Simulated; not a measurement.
# Gd4Mn4Si4, a composed functional: a self-consistent calculation at fixed positions

Program: an electronic-structure code (development build), plane waves with its own PAW datasets. The cell is strained, with displaced atoms. It was generated, and needn't be a real material.

## Input

Lengths are in Å, energies in eV and positions fractional. Keys for the starting density, mixing and convergence are left out.

```yaml
crystal:
  lattice:
    - [7.89559, 0.011146, 0.004643]
    - [0.005573, 3.949206, 0.000155]
    - [0.004139, 0.000277, 7.048866]
  atoms:
    - { symbol: Gd, position: [0.104073, 0.26985, 0.659599] }
    - { symbol: Gd, position: [0.629786, 0.197185, 0.667319] }
    - { symbol: Gd, position: [0.372237, 0.745396, 0.311899] }
    - { symbol: Gd, position: [0.868151, 0.766204, 0.342997] }
    - { symbol: Mn, position: [0.381579, 0.288078, 0.975185] }
    - { symbol: Mn, position: [0.880733, 0.227126, 0.007824] }
    - { symbol: Mn, position: [0.106559, 0.738869, 0.998429] }
    - { symbol: Mn, position: [0.630193, 0.754043, 0.011353] }
    - { symbol: Si, position: [0.12536, 0.278772, 0.227156] }
    - { symbol: Si, position: [0.617619, 0.239894, 0.237275] }
    - { symbol: Si, position: [0.397074, 0.704464, 0.772114] }
    - { symbol: Si, position: [0.876555, 0.733018, 0.777119] }
kpoints:
  mp_grid: { grid: [3, 5, 3], shift: [0.5, 0.5, 0.5] }
magnetization:
  spin_polarized: false
scf:
  occupations: { method: fermi_dirac }
  lower_state_search: "off"
hamiltonian:
  pseudopotentials: { kind: paw }
  xc: { exchange: { pbe: 0.58, rpbe: 0.42 }, correlation: pbe }
basis:
  ecutwfc: 420
```

## Result

- Free energy: -55473.9110 eV per cell, -4622.8259 eV per atom (its zero depends on the PAW datasets)
- Energy extrapolated to zero smearing: -55472.2207 eV per cell
- Valence electrons: 148
- k-points at the start of the run: 23
- Spin: not polarised

Electrons near each atom are the smooth valence density's integral over a sphere (radii in Å: Gd 1.40, Mn 1.40, Si 1.40). The spheres may overlap, only waves up to 11 Å⁻¹ are summed, and the values aren't ionic charges.

| Atom | Electrons |
|---|---|
| Gd 1 | 15.96 |
| Gd 2 | 16.00 |
| Gd 3 | 15.99 |
| Gd 4 | 15.97 |
| Mn 5 | 14.64 |
| Mn 6 | 14.60 |
| Mn 7 | 14.59 |
| Mn 8 | 14.61 |
| Si 9 | 3.54 |
| Si 10 | 3.54 |
| Si 11 | 3.62 |
| Si 12 | 3.66 |

Long-wave Fourier components of the smooth valence density, as its integral over the cell times exp(-iG·r), in electrons:

| h k l | d, Å | Re | Im |
|---|---|---|---|
| 1 0 0 | 7.896 | 2.43 | 4.08 |
| 0 0 1 | 7.049 | 25.8 | -0.19 |
| 1 0 1 | 5.261 | -1.61 | -0.08 |
| 1 0 -1 | 5.255 | -1.07 | -1.85 |
| 0 1 0 | 3.949 | 0.78 | 1.10 |
| 2 0 0 | 3.948 | 5.71 | 0.62 |
| 1 1 0 | 3.536 | -0.94 | 8.14 |
| 1 -1 0 | 3.528 | 0.02 | 9.98 |
| 0 0 2 | 3.524 | 14.0 | -0.46 |
| 2 0 1 | 3.446 | 35.4 | 5.03 |
| 0 1 1 | 3.445 | 32.6 | 2.00 |
| 0 1 -1 | 3.445 | -39.2 | 1.12 |
| 2 0 -1 | 3.443 | -29.2 | -2.44 |
| 1 0 2 | 3.220 | 7.35 | 0.57 |

This state isn't known to be the ground state.
